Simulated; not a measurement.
# Pt4Er4H4, r2SCAN: a self-consistent calculation at fixed positions

Program: an electronic-structure code (development build), plane waves with its own PAW datasets. The cell is a known structure type with other elements put in, at an estimated volume. It was generated, and needn't be a real material.

## Input

Lengths are in Å, energies in eV and positions fractional. Keys for the starting density, mixing and convergence are left out.

```yaml
crystal:
  lattice:
    - [2.05393296, 3.40895845, 3.56585654]
    - [6.16179889, 3.40895845, -3.56585654]
    - [0.0, 6.8179169, 0.0]
  atoms:
    - { symbol: Pt, position: [0.471, 0.843, 0.5647] }
    - { symbol: Pt, position: [0.971, 0.343, 0.0647] }
    - { symbol: Pt, position: [0.471, 0.843, 0.1213] }
    - { symbol: Pt, position: [0.971, 0.343, 0.6213] }
    - { symbol: Er, position: [0.029, 0.657, 0.157], spin: 3.0 }
    - { symbol: Er, position: [0.529, 0.157, 0.657], spin: 3.0 }
    - { symbol: Er, position: [0.4375, 0.1875, 0.1875], spin: 3.0 }
    - { symbol: Er, position: [0.9375, 0.6875, 0.6875], spin: 3.0 }
    - { symbol: H, position: [0.476, 0.508, 0.714] }
    - { symbol: H, position: [0.976, 0.008, 0.214] }
    - { symbol: H, position: [0.476, 0.508, 0.302] }
    - { symbol: H, position: [0.976, 0.008, 0.802] }
kpoints:
  mp_grid: { grid: [5, 3, 4], shift: [0.5, 0.0, 0.0] }
magnetization:
  spin_polarized: true
scf:
  occupations: { method: fermi_dirac }
hamiltonian:
  pseudopotentials: { kind: paw }
  xc: r2scan
basis:
  ecutwfc: 500
```

## Result

- Free energy: -98616.7458 eV per cell, -8218.0622 eV per atom (its zero depends on the PAW datasets)
- Energy extrapolated to zero smearing: -98616.6297 eV per cell
- Valence electrons: 164
- k-points at the start of the run: 31
- Spin: collinear
- Total spin moment of the cell: about 11.7 μB

Electrons near each atom are the smooth valence density's integral over a sphere (radii in Å: Pt 1.40, Er 1.40, H 0.66). The spheres may overlap, only waves up to 11 Å⁻¹ are summed, and the values aren't ionic charges. The spin moments are the program's own, from other spheres that don't overlap.

| Atom | Electrons | Spin moment, μB |
|---|---|---|
| Pt 1 | 17.06 | -0.01 |
| Pt 2 | 17.06 | -0.01 |
| Pt 3 | 17.06 | -0.01 |
| Pt 4 | 17.06 | -0.01 |
| Er 5 | 19.80 | 2.88 |
| Er 6 | 19.80 | 2.88 |
| Er 7 | 19.88 | 2.90 |
| Er 8 | 19.88 | 2.90 |
| H 9 | 0.52 | -0.01 |
| H 10 | 0.52 | -0.01 |
| H 11 | 0.52 | -0.01 |
| H 12 | 0.52 | -0.01 |

Long-wave Fourier components of the smooth valence density, as its integral over the cell times exp(-iG·r), in electrons:

| h k l | d, Å | Re | Im |
|---|---|---|---|
| 0 1 1 | 4.928 | -6.42 | -1.97 |
| 1 0 1 | 4.928 | -6.42 | 1.97 |
| 1 -1 0 | 3.566 | -54.2 | -17.9 |
| 0 2 0 | 3.560 | -51.7 | -5.70 |
| 1 1 0 | 3.560 | -51.7 | 5.71 |
| 0 1 -1 | 3.519 | -7.81 | 0.00 |
| 1 2 1 | 3.519 | -7.81 | -0.01 |
| 1 1 2 | 3.409 | 13.9 | 0.00 |
| 1 -2 1 | 2.505 | 22.4 | -11.4 |
| 0 3 1 | 2.505 | 22.4 | 11.4 |
| 1 0 -1 | 2.505 | 22.4 | -11.4 |
| 2 1 1 | 2.505 | 22.4 | -11.4 |
| 0 2 2 | 2.464 | 3.61 | 66.8 |
| 2 0 2 | 2.464 | 3.61 | -66.7 |

This state isn't known to be the ground state. An open f shell has many self-consistent states, and a run often ends in a higher one.
